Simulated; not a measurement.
# TeMn2O4, PBE: a self-consistent calculation at fixed positions

Program: an electronic-structure code (development build), plane waves with its own PAW datasets. The cell is a known structure type with other elements put in, at an estimated volume. It was generated, and needn't be a real material.

## Input

Lengths are in Å, energies in eV and positions fractional. Keys for the starting density, mixing and convergence are left out.

```yaml
crystal:
  lattice:
    - [3.580497, 0.0, 0.0]
    - [-1.790249, 3.100805, 0.0]
    - [0.0, -2.0672, 8.769304]
  atoms:
    - { symbol: Te, position: [0.0, 0.0, 0.0] }
    - { symbol: Mn, position: [0.21518, 0.43036, 0.64554] }
    - { symbol: Mn, position: [0.78482, 0.56964, 0.35446] }
    - { symbol: O, position: [0.1281, 0.2562, 0.3843] }
    - { symbol: O, position: [0.8719, 0.7438, 0.6157] }
    - { symbol: O, position: [0.2926, 0.5852, 0.8778] }
    - { symbol: O, position: [0.7074, 0.4148, 0.1222] }
kpoints:
  mp_grid: { grid: [6, 6, 2], shift: [0.0, 0.0, 0.0] }
magnetization:
  spin_polarized: false
scf:
  occupations: { method: fermi_dirac }
  lower_state_search: "off"
hamiltonian:
  pseudopotentials: { kind: paw }
  xc: pbe
basis:
  ecutwfc: 420
```

## Result

- Free energy: -17040.9759 eV per cell, -2434.4251 eV per atom (its zero depends on the PAW datasets)
- Energy extrapolated to zero smearing: -17040.7753 eV per cell
- Valence electrons: 70
- k-points at the start of the run: 26
- Spin: not polarised

Electrons near each atom are the smooth valence density's integral over a sphere (radii in Å: Te 1.40, Mn 1.40, O 0.95). The spheres may overlap, only waves up to 11 Å⁻¹ are summed, and the values aren't ionic charges.

| Atom | Electrons |
|---|---|
| Te 1 | 13.84 |
| Mn 2 | 14.37 |
| Mn 3 | 14.37 |
| O 4 | 5.55 |
| O 5 | 5.55 |
| O 6 | 5.58 |
| O 7 | 5.58 |

Long-wave Fourier components of the smooth valence density, as its integral over the cell times exp(-iG·r), in electrons:

| h k l | d, Å | Re | Im |
|---|---|---|---|
| 0 0 1 | 8.769 | -2.95 | 0.00 |
| 0 0 2 | 4.385 | 7.14 | 0.00 |
| 1 0 0 | 3.079 | 18.0 | 0.00 |
| 0 1 -1 | 3.079 | 18.0 | 0.00 |
| 1 -1 0 | 3.079 | 18.0 | 0.00 |
| 1 0 -1 | 3.018 | -17.5 | 0.00 |
| 0 1 0 | 3.018 | -17.5 | 0.00 |
| 1 -1 1 | 3.018 | -17.5 | 0.00 |
| 0 0 3 | 2.923 | 26.8 | 0.00 |
| 1 0 1 | 2.805 | 17.1 | 0.00 |
| 1 -1 -1 | 2.805 | 17.1 | 0.00 |
| 0 1 -2 | 2.805 | 17.1 | 0.00 |
| 0 1 1 | 2.671 | 12.3 | 0.00 |
| 1 0 -2 | 2.671 | 12.3 | 0.00 |

This state isn't known to be the ground state.
